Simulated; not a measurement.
# Pr2Sn2Cl2, PBE: a self-consistent calculation at fixed positions

Program: an electronic-structure code (development build), plane waves with its own PAW datasets. The cell is a known structure type with other elements put in, then strained and with its atoms displaced. It was generated, and needn't be a real material.

## Input

Lengths are in Å, energies in eV and positions fractional. Keys for the starting density, mixing and convergence are left out.

```yaml
crystal:
  lattice:
    - [0.134434, 4.657982, 0.11139]
    - [4.70775, 0.134434, -0.004192]
    - [2.428306, 2.204495, -8.132803]
  atoms:
    - { symbol: Pr, position: [0.583125, 0.569896, 0.810424] }
    - { symbol: Pr, position: [0.327746, 0.871608, 0.317292] }
    - { symbol: Sn, position: [0.159757, 0.178383, 0.648194] }
    - { symbol: Sn, position: [0.914779, 0.448284, 0.156877] }
    - { symbol: Cl, position: [0.987287, 0.983521, 0.999853] }
    - { symbol: Cl, position: [0.757473, 0.24235, 0.498554] }
kpoints:
  mp_grid: { grid: [4, 4, 3], shift: [0.0, 0.0, 0.5] }
magnetization:
  spin_polarized: false
scf:
  occupations: { method: fermi_dirac }
  lower_state_search: "off"
hamiltonian:
  pseudopotentials: { kind: paw }
  xc: pbe
basis:
  ecutwfc: 420
```

## Result

- Free energy: -28076.8291 eV per cell, -4679.4715 eV per atom (its zero depends on the PAW datasets)
- Energy extrapolated to zero smearing: -28076.2483 eV per cell
- Valence electrons: 68
- k-points at the start of the run: 26
- Spin: not polarised

Electrons near each atom are the smooth valence density's integral over a sphere (radii in Å: Pr 1.40, Sn 1.40, Cl 1.28). The spheres may overlap, only waves up to 11 Å⁻¹ are summed, and the values aren't ionic charges.

| Atom | Electrons |
|---|---|
| Pr 1 | 10.35 |
| Pr 2 | 10.35 |
| Sn 3 | 12.28 |
| Sn 4 | 12.26 |
| Cl 5 | 6.23 |
| Cl 6 | 6.25 |

Long-wave Fourier components of the smooth valence density, as its integral over the cell times exp(-iG·r), in electrons:

| h k l | d, Å | Re | Im |
|---|---|---|---|
| 0 0 1 | 8.179 | -1.03 | -0.27 |
| 1 0 0 | 4.528 | 8.97 | -1.49 |
| 0 1 1 | 4.524 | -1.86 | 8.00 |
| 0 1 0 | 4.514 | -2.12 | -7.92 |
| 1 0 1 | 4.417 | 6.49 | 2.25 |
| 0 0 2 | 4.090 | -8.47 | -7.79 |
| 1 0 -1 | 3.623 | 3.13 | 12.6 |
| 0 1 2 | 3.568 | -8.33 | -2.11 |
| 0 1 -1 | 3.554 | -13.5 | 6.52 |
| 1 0 2 | 3.458 | 5.01 | -11.8 |
| 1 1 1 | 3.405 | -0.14 | 4.77 |
| 1 -1 0 | 3.215 | 0.38 | -2.73 |
| 1 1 0 | 3.180 | 2.82 | -23.7 |
| 1 1 2 | 3.108 | 1.90 | 25.3 |

This state isn't known to be the ground state.
